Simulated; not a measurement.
# ReO6YSr2, HSE06: a self-consistent calculation at fixed positions

Program: an electronic-structure code (development build), plane waves with its own PAW datasets. The cell matches entry 1534232 of the Crystallography Open Database, at 0.972 times its volume per atom.

## Input

Lengths are in Å, energies in eV and positions fractional. Keys for the starting density, mixing and convergence are left out.

```yaml
crystal:
  lattice:
    - [0.0, 4.059917, 4.059917]
    - [4.059917, 0.0, 4.059917]
    - [4.059917, 4.059917, 0.0]
  atoms:
    - { symbol: Re, position: [0.0, 0.0, 0.0] }
    - { symbol: O, position: [0.75, 0.25, 0.25] }
    - { symbol: O, position: [0.25, 0.75, 0.25] }
    - { symbol: O, position: [0.25, 0.75, 0.75] }
    - { symbol: O, position: [0.75, 0.25, 0.75] }
    - { symbol: O, position: [0.25, 0.25, 0.75] }
    - { symbol: O, position: [0.75, 0.75, 0.25] }
    - { symbol: "Y", position: [0.5, 0.5, 0.5] }
    - { symbol: Sr, position: [0.25, 0.25, 0.25] }
    - { symbol: Sr, position: [0.75, 0.75, 0.75] }
kpoints:
  mp_grid: { grid: [2, 2, 2], shift: [0, 0, 0] }
magnetization:
  spin_polarized: false
scf:
  occupations: { method: fermi_dirac }
hamiltonian:
  pseudopotentials: { kind: paw }
  xc: hse06
basis:
  ecutwfc: 420
```

## Result

The hybrid ran on the mesh above. Its free energy and density were then corrected to a 4×4×4 mesh, by adding the change that a PBE run showed between the two meshes.

- Free energy: -25225.6831 eV per cell, -2522.5683 eV per atom (its zero depends on the PAW datasets)
- Valence electrons: 82
- k-points at the start of the run: 3
- Spin: not polarised

Electrons near each atom are the smooth valence density's integral over a sphere (radii in Å: Re 1.40, O 0.95, Y 1.40, Sr 1.40). The spheres may overlap, only waves up to 11 Å⁻¹ are summed, and the values aren't ionic charges.

| Atom | Electrons |
|---|---|
| Re 1 | 13.90 |
| O 2 | 5.77 |
| O 3 | 5.77 |
| O 4 | 5.77 |
| O 5 | 5.77 |
| O 6 | 5.77 |
| O 7 | 5.77 |
| Y 8 | 10.07 |
| Sr 9 | 7.97 |
| Sr 10 | 7.97 |

Long-wave Fourier components of the smooth valence density, as its integral over the cell times exp(-iG·r), in electrons:

| h k l | d, Å | Re | Im |
|---|---|---|---|
| 0 0 1 | 4.688 | 3.36 | 0.00 |
| 0 1 0 | 4.688 | 3.36 | 0.00 |
| 1 0 0 | 4.688 | 3.36 | 0.00 |
| 1 1 1 | 4.688 | 3.36 | 0.00 |
| 0 1 1 | 4.060 | 15.5 | 0.00 |
| 1 0 1 | 4.060 | 15.5 | 0.00 |
| 1 1 0 | 4.060 | 15.5 | 0.00 |
| 0 1 -1 | 2.871 | 12.6 | 0.00 |
| 1 0 -1 | 2.871 | 12.6 | 0.00 |
| 1 1 2 | 2.871 | 12.6 | 0.00 |
| 1 -1 0 | 2.871 | 12.6 | 0.00 |
| 1 2 1 | 2.871 | 12.6 | 0.00 |
| 2 1 1 | 2.871 | 12.6 | 0.00 |
| 0 1 2 | 2.448 | 2.14 | 0.00 |

This state isn't known to be the ground state.
